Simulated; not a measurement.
# OsO3Ca, PBE +U: a self-consistent calculation at fixed positions

Program: an electronic-structure code (development build), plane waves with its own PAW datasets. The cell is a known structure type with other elements put in, at an estimated volume. It was generated, and needn't be a real material.

## Input

Lengths are in Å, energies in eV and positions fractional. Keys for the starting density, mixing and convergence are left out.

```yaml
crystal:
  lattice:
    - [3.96110436, 0.0, 0.0]
    - [0.0, 3.96110436, 0.0]
    - [0.0, 0.0, 3.96110436]
  atoms:
    - { symbol: Os, position: [0.0, 0.0, 0.0], spin: 4.0 }
    - { symbol: O, position: [0.5, 0.0, 0.0] }
    - { symbol: O, position: [0.0, 0.5, 0.0] }
    - { symbol: O, position: [0.0, 0.0, 0.5] }
    - { symbol: Ca, position: [0.5, 0.5, 0.5] }
kpoints:
  mp_grid: { grid: [5, 5, 5], shift: [0.0, 0.0, 0.0] }
magnetization:
  spin_polarized: true
scf:
  occupations: { method: fermi_dirac, width: 0.086 }
hamiltonian:
  pseudopotentials: { kind: paw }
  xc: pbe
  hubbard:
    projectors: all-electron-ortho-atomic
    sites: [{ species: Os, l: d, u_eff: 2.7 }]
basis:
  ecutwfc: 420
```

## Result

- Free energy: -14901.7826 eV per cell, -2980.3565 eV per atom (its zero depends on the PAW datasets)
- Energy extrapolated to zero smearing: -14901.7722 eV per cell
- Valence electrons: 44
- k-points at the start of the run: 10
- Spin: collinear
- Total spin moment of the cell: about 1.9 μB

Electrons near each atom are the smooth valence density's integral over a sphere (radii in Å: Os 1.40, O 0.95, Ca 1.40). The spheres may overlap, only waves up to 11 Å⁻¹ are summed, and the values aren't ionic charges. The spin moments are the program's own, from other spheres that don't overlap.

| Atom | Electrons | Spin moment, μB |
|---|---|---|
| Os 1 | 15.47 | 0.87 |
| O 2 | 5.75 | 0.17 |
| O 3 | 5.75 | 0.17 |
| O 4 | 5.75 | 0.17 |
| Ca 5 | 8.29 | 0.01 |

Eigenvalues of the Hubbard occupation matrices (spin up; spin down):

- Os 1 5d: 0.37 0.37 0.98 0.98 0.98; 0.36 0.36 0.59 0.59 0.59

Long-wave Fourier components of the smooth valence density, as the integral over the cell of the density times exp(-iG·r), in electrons:

| h k l | d, Å | Re | Im |
|---|---|---|---|
| 0 0 1 | 3.961 | 9.52 | 0.00 |
| 0 1 0 | 3.961 | 9.52 | 0.00 |
| 1 0 0 | 3.961 | 9.52 | 0.00 |
| 0 1 1 | 2.801 | 9.27 | 0.00 |
| 0 1 -1 | 2.801 | 9.27 | 0.00 |
| 1 0 1 | 2.801 | 9.27 | 0.00 |
| 1 0 -1 | 2.801 | 9.27 | 0.00 |
| 1 1 0 | 2.801 | 9.27 | 0.00 |
| 1 -1 0 | 2.801 | 9.27 | 0.00 |
| 1 1 1 | 2.287 | -8.51 | 0.00 |
| 1 1 -1 | 2.287 | -8.51 | 0.00 |
| 1 -1 1 | 2.287 | -8.51 | 0.00 |
| 1 -1 -1 | 2.287 | -8.51 | 0.00 |
| 0 0 2 | 1.981 | 17.4 | 0.00 |

This state isn't known to be the ground state.
